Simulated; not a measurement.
# Na4O8Ca4, r2SCAN: a self-consistent calculation at fixed positions

Program: an electronic-structure code (development build), plane waves with its own PAW datasets. The cell is a known structure type with other elements put in, at an estimated volume. It was generated, and needn't be a real material.

## Input

Lengths are in Å, energies in eV and positions fractional. Keys for the starting density, mixing and convergence are left out.

```yaml
crystal:
  lattice:
    - [5.690153, 0.0, 0.0]
    - [0.0, 7.457847, 0.0]
    - [0.0, 0.0, 5.483163]
  atoms:
    - { symbol: Na, position: [0.5659, 0.8769, 0.0111] }
    - { symbol: Na, position: [0.4341, 0.1231, 0.5111] }
    - { symbol: Na, position: [0.9341, 0.3769, 0.5111] }
    - { symbol: Na, position: [0.0659, 0.6231, 0.0111] }
    - { symbol: O, position: [0.3847, 0.1649, 0.08] }
    - { symbol: O, position: [0.6153, 0.8351, 0.58] }
    - { symbol: O, position: [0.1153, 0.6649, 0.58] }
    - { symbol: O, position: [0.8847, 0.3351, 0.08] }
    - { symbol: O, position: [0.9636, 0.9136, 0.1584] }
    - { symbol: O, position: [0.0364, 0.0864, 0.6584] }
    - { symbol: O, position: [0.5364, 0.4136, 0.6584] }
    - { symbol: O, position: [0.4636, 0.5864, 0.1584] }
    - { symbol: Ca, position: [0.0633, 0.126, 0.0] }
    - { symbol: Ca, position: [0.9367, 0.874, 0.5] }
    - { symbol: Ca, position: [0.4367, 0.626, 0.5] }
    - { symbol: Ca, position: [0.5633, 0.374, 0.0] }
kpoints:
  mp_grid: { grid: [3, 3, 4], shift: [0.0, 0.5, 0.0] }
magnetization:
  spin_polarized: false
scf:
  occupations: { method: fermi_dirac, width: 0.0243 }
  lower_state_search: "off"
hamiltonian:
  pseudopotentials: { kind: paw }
  xc: r2scan
basis:
  ecutwfc: 500
```

## Result

- Free energy: -17786.4066 eV per cell, -1111.6504 eV per atom (its zero depends on the PAW datasets)
- Energy extrapolated to zero smearing: -17786.3726 eV per cell
- Valence electrons: 124
- k-points at the start of the run: 12
- Spin: not polarised

Electrons near each atom are the smooth valence density's integral over a sphere (radii in Å: Na 1.40, O 0.95, Ca 1.40). The spheres may overlap, only waves up to 11 Å⁻¹ are summed, and the values aren't ionic charges.

| Atom | Electrons |
|---|---|
| Na 1 | 8.34 |
| Na 2 | 8.34 |
| Na 3 | 8.34 |
| Na 4 | 8.34 |
| O 5 | 5.70 |
| O 6 | 5.70 |
| O 7 | 5.70 |
| O 8 | 5.70 |
| O 9 | 5.71 |
| O 10 | 5.71 |
| O 11 | 5.71 |
| O 12 | 5.71 |
| Ca 13 | 10.07 |
| Ca 14 | 10.07 |
| Ca 15 | 10.07 |
| Ca 16 | 10.07 |

Long-wave Fourier components of the smooth valence density, as its integral over the cell times exp(-iG·r), in electrons:

| h k l | d, Å | Re | Im |
|---|---|---|---|
| 1 1 0 | 4.524 | 9.33 | 0.00 |
| 1 -1 0 | 4.524 | 9.33 | 0.00 |
| 0 1 1 | 4.418 | 1.88 | -10.2 |
| 0 1 -1 | 4.418 | -1.88 | -10.2 |
| 0 2 0 | 3.729 | 0.02 | 0.00 |
| 1 1 1 | 3.490 | 0.61 | -2.67 |
| 1 1 -1 | 3.490 | -0.61 | -2.67 |
| 1 -1 1 | 3.490 | 0.61 | -2.67 |
| 1 -1 -1 | 3.490 | -0.61 | -2.67 |
| 1 2 0 | 3.119 | -34.9 | 0.00 |
| 1 -2 0 | 3.119 | 34.9 | 0.00 |
| 2 0 0 | 2.845 | 51.2 | 0.00 |
| 0 0 2 | 2.742 | 48.8 | -34.0 |
| 1 2 1 | 2.711 | 16.1 | -25.0 |

This state isn't known to be the ground state.
